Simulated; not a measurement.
# NaBiCs2Br6, r2SCAN: a self-consistent calculation at fixed positions

Program: an electronic-structure code (development build), plane waves with its own PAW datasets. The cell is a known structure type with other elements put in, at an estimated volume, with no exact symmetry. It was generated, and needn't be a real material.

## Input

Lengths are in Å, energies in eV and positions fractional. Keys for the starting density, mixing and convergence are left out.

```yaml
crystal:
  lattice:
    - [0.08336032, 5.51333156, 5.62779351]
    - [5.76434208, 0.03502927, 5.67612456]
    - [5.70659721, 5.50391774, 0.09277414]
  atoms:
    - { symbol: Na, position: [0.057155, 0.020032, 0.98814] }
    - { symbol: Bi, position: [0.489708, 0.457101, 0.485851] }
    - { symbol: Cs, position: [0.242339, 0.199667, 0.270043] }
    - { symbol: Cs, position: [0.706316, 0.759118, 0.762418] }
    - { symbol: Br, position: [0.76648, 0.260117, 0.260677] }
    - { symbol: Br, position: [0.23244, 0.79663, 0.240332] }
    - { symbol: Br, position: [0.224422, 0.730857, 0.788842] }
    - { symbol: Br, position: [0.715107, 0.233401, 0.765593] }
    - { symbol: Br, position: [0.264227, 0.238107, 0.729275] }
    - { symbol: Br, position: [0.682983, 0.806287, 0.262345] }
kpoints:
  mp_grid: { grid: [3, 3, 3], shift: [0.5, 0.0, 0.5] }
magnetization:
  spin_polarized: false
scf:
  occupations: { method: fermi_dirac }
  lower_state_search: "off"
hamiltonian:
  pseudopotentials: { kind: paw }
  xc: r2scan
basis:
  ecutwfc: 500
```

## Result

- Free energy: -42041.8413 eV per cell, -4204.1841 eV per atom (its zero depends on the PAW datasets)
- Energy extrapolated to zero smearing: -42041.8413 eV per cell
- Valence electrons: 84
- k-points at the start of the run: 14
- Spin: not polarised

Electrons near each atom are the smooth valence density's integral over a sphere (radii in Å: Na 1.40, Bi 1.40, Cs 1.40, Br 1.40). The spheres may overlap, only waves up to 11 Å⁻¹ are summed, and the values aren't ionic charges.

| Atom | Electrons |
|---|---|
| Na 1 | 8.54 |
| Bi 2 | 12.76 |
| Cs 3 | 6.69 |
| Cs 4 | 6.67 |
| Br 5 | 6.23 |
| Br 6 | 6.19 |
| Br 7 | 6.09 |
| Br 8 | 6.10 |
| Br 9 | 6.26 |
| Br 10 | 6.10 |

Long-wave Fourier components of the smooth valence density, as its integral over the cell times exp(-iG·r), in electrons:

| h k l | d, Å | Re | Im |
|---|---|---|---|
| 1 1 1 | 6.540 | -7.57 | -7.97 |
| 0 1 0 | 6.485 | 2.26 | -4.21 |
| 1 0 0 | 6.415 | -8.40 | -4.50 |
| 0 0 1 | 6.400 | -3.89 | -0.67 |
| 0 1 1 | 5.692 | 17.2 | 2.38 |
| 1 1 0 | 5.604 | 16.7 | -2.28 |
| 1 0 1 | 5.491 | 17.6 | -2.11 |
| 1 2 1 | 4.044 | 13.9 | 6.49 |
| 1 1 2 | 3.961 | 16.2 | 5.73 |
| 1 0 -1 | 3.945 | 17.4 | -2.10 |
| 1 -1 0 | 3.943 | 15.9 | -3.34 |
| 2 1 1 | 3.938 | 14.3 | -1.52 |
| 0 1 -1 | 3.907 | 17.0 | 5.94 |
| 1 2 2 | 3.447 | 3.09 | -9.41 |

This state isn't known to be the ground state.
